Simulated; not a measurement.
# W2Ge4, a composed functional: a self-consistent calculation at fixed positions

Program: an electronic-structure code (development build), plane waves with its own PAW datasets. The cell is strained, with displaced atoms. It was generated, and needn't be a real material.

## Input

Lengths are in Å, energies in eV and positions fractional. Keys for the starting density, mixing and convergence are left out.

```yaml
crystal:
  lattice:
    - [-1.611101, 1.612966, 4.4881]
    - [3.256951, 0.047798, -0.004857]
    - [0.095597, 6.568239, -0.007734]
  atoms:
    - { symbol: W, position: [0.01628, 0.968236, 0.015749] }
    - { symbol: W, position: [0.016459, 0.885686, 0.470145] }
    - { symbol: Ge, position: [0.655135, 0.32889, 0.81869] }
    - { symbol: Ge, position: [0.645844, 0.417628, 0.297512] }
    - { symbol: Ge, position: [0.338975, 0.678907, 0.7106] }
    - { symbol: Ge, position: [0.32105, 0.768695, 0.173116] }
kpoints:
  mp_grid: { grid: [3, 4, 2], shift: [0, 0, 0] }
magnetization:
  spin_polarized: false
scf:
  occupations: { method: fermi_dirac }
hamiltonian:
  pseudopotentials: { kind: paw }
  xc: { exchange: pbe, correlation: pbe, exx: { coeff: 0.145 } }
basis:
  ecutwfc: 420
```

## Result

The hybrid ran on the mesh above. Its free energy and density were then corrected to a 4×6×3 mesh, by adding the change that a PBE run showed between the two meshes.

- Free energy: -37944.8412 eV per cell, -6324.1402 eV per atom (its zero depends on the PAW datasets)
- Valence electrons: 84
- k-points at the start of the run: 14
- Spin: not polarised

Electrons near each atom are the smooth valence density's integral over a sphere (radii in Å: W 1.40, Ge 1.40). The spheres may overlap, only waves up to 11 Å⁻¹ are summed, and the values aren't ionic charges.

| Atom | Electrons |
|---|---|
| W 1 | 12.67 |
| W 2 | 12.57 |
| Ge 3 | 13.18 |
| Ge 4 | 13.32 |
| Ge 5 | 13.23 |
| Ge 6 | 13.81 |

Long-wave Fourier components of the smooth valence density, as its integral over the cell times exp(-iG·r), in electrons:

| h k l | d, Å | Re | Im |
|---|---|---|---|
| 0 0 1 | 6.171 | 4.46 | -2.96 |
| 1 0 0 | 4.488 | -4.09 | -3.67 |
| 1 0 1 | 4.418 | -1.26 | -4.77 |
| 1 0 -1 | 3.153 | -1.14 | 1.87 |
| 0 0 2 | 3.086 | -14.3 | 1.53 |
| 1 0 2 | 3.081 | 8.20 | -1.14 |
| 1 -1 0 | 3.064 | -5.47 | -14.8 |
| 0 1 0 | 3.058 | -3.27 | 11.7 |
| 0 1 1 | 2.911 | 8.00 | -5.91 |
| 1 -1 1 | 2.848 | -10.6 | -2.07 |
| 1 -1 -1 | 2.651 | 4.17 | 4.89 |
| 0 1 -1 | 2.596 | -0.46 | 0.02 |
| 2 0 1 | 2.387 | -4.62 | -0.86 |
| 0 1 2 | 2.346 | 36.6 | -4.60 |

This state isn't known to be the ground state.
